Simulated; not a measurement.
# Hf2Zn4, a composed functional: a self-consistent calculation at fixed positions

Program: an electronic-structure code (development build), plane waves with its own PAW datasets. The cell is strained, with displaced atoms. It was generated, and needn't be a real material.

## Input

Lengths are in Å, energies in eV and positions fractional. Keys for the starting density, mixing and convergence are left out.

```yaml
crystal:
  lattice:
    - [-0.024158, 3.710227, 3.703278]
    - [3.583608, 0.022556, 3.656564]
    - [3.587377, 3.667282, 0.018787]
  atoms:
    - { symbol: Hf, position: [0.988942, 0.009838, 0.02525] }
    - { symbol: Hf, position: [0.249192, 0.255484, 0.249907] }
    - { symbol: Zn, position: [0.64235, 0.617692, 0.615678] }
    - { symbol: Zn, position: [0.108396, 0.603549, 0.653845] }
    - { symbol: Zn, position: [0.614189, 0.627409, 0.131289] }
    - { symbol: Zn, position: [0.60175, 0.127977, 0.644205] }
kpoints:
  mp_grid: { grid: [4, 4, 4], shift: [0.0, 0.0, 0.0] }
magnetization:
  spin_polarized: false
scf:
  occupations: { method: tetrahedron }
  lower_state_search: "off"
hamiltonian:
  pseudopotentials: { kind: paw }
  xc: { exchange: { b88: 0.14, pbe: 0.86 }, correlation: pbe }
basis:
  ecutwfc: 420
```

## Result

- Free energy: -44734.9256 eV per cell, -7455.8209 eV per atom (its zero depends on the PAW datasets)
- Valence electrons: 100
- k-points at the start of the run: 36
- Spin: not polarised

Electrons near each atom are the smooth valence density's integral over a sphere (radii in Å: Hf 1.40, Zn 1.40). The spheres may overlap, only waves up to 11 Å⁻¹ are summed, and the values aren't ionic charges.

| Atom | Electrons |
|---|---|
| Hf 1 | 23.96 |
| Hf 2 | 23.95 |
| Zn 3 | 11.59 |
| Zn 4 | 11.58 |
| Zn 5 | 11.60 |
| Zn 6 | 11.60 |

Long-wave Fourier components of the smooth valence density, as its integral over the cell times exp(-iG·r), in electrons:

| h k l | d, Å | Re | Im |
|---|---|---|---|
| 1 0 0 | 4.256 | 7.03 | -5.53 |
| 1 1 1 | 4.218 | 7.81 | 3.13 |
| 0 0 1 | 4.190 | 8.18 | -8.88 |
| 0 1 0 | 4.184 | 4.85 | -9.45 |
| 1 0 1 | 3.677 | 0.15 | -1.87 |
| 1 1 0 | 3.670 | -3.52 | 0.42 |
| 0 1 1 | 3.598 | 1.90 | -3.65 |
| 2 1 1 | 2.621 | 31.3 | -0.21 |
| 1 0 -1 | 2.579 | 30.5 | 1.30 |
| 1 -1 0 | 2.579 | 30.8 | 1.07 |
| 0 1 -1 | 2.575 | 30.5 | 2.26 |
| 1 1 2 | 2.564 | 30.0 | -7.19 |
| 1 2 1 | 2.559 | 30.2 | -3.01 |
| 2 0 1 | 2.228 | 23.4 | 22.7 |

This state isn't known to be the ground state.
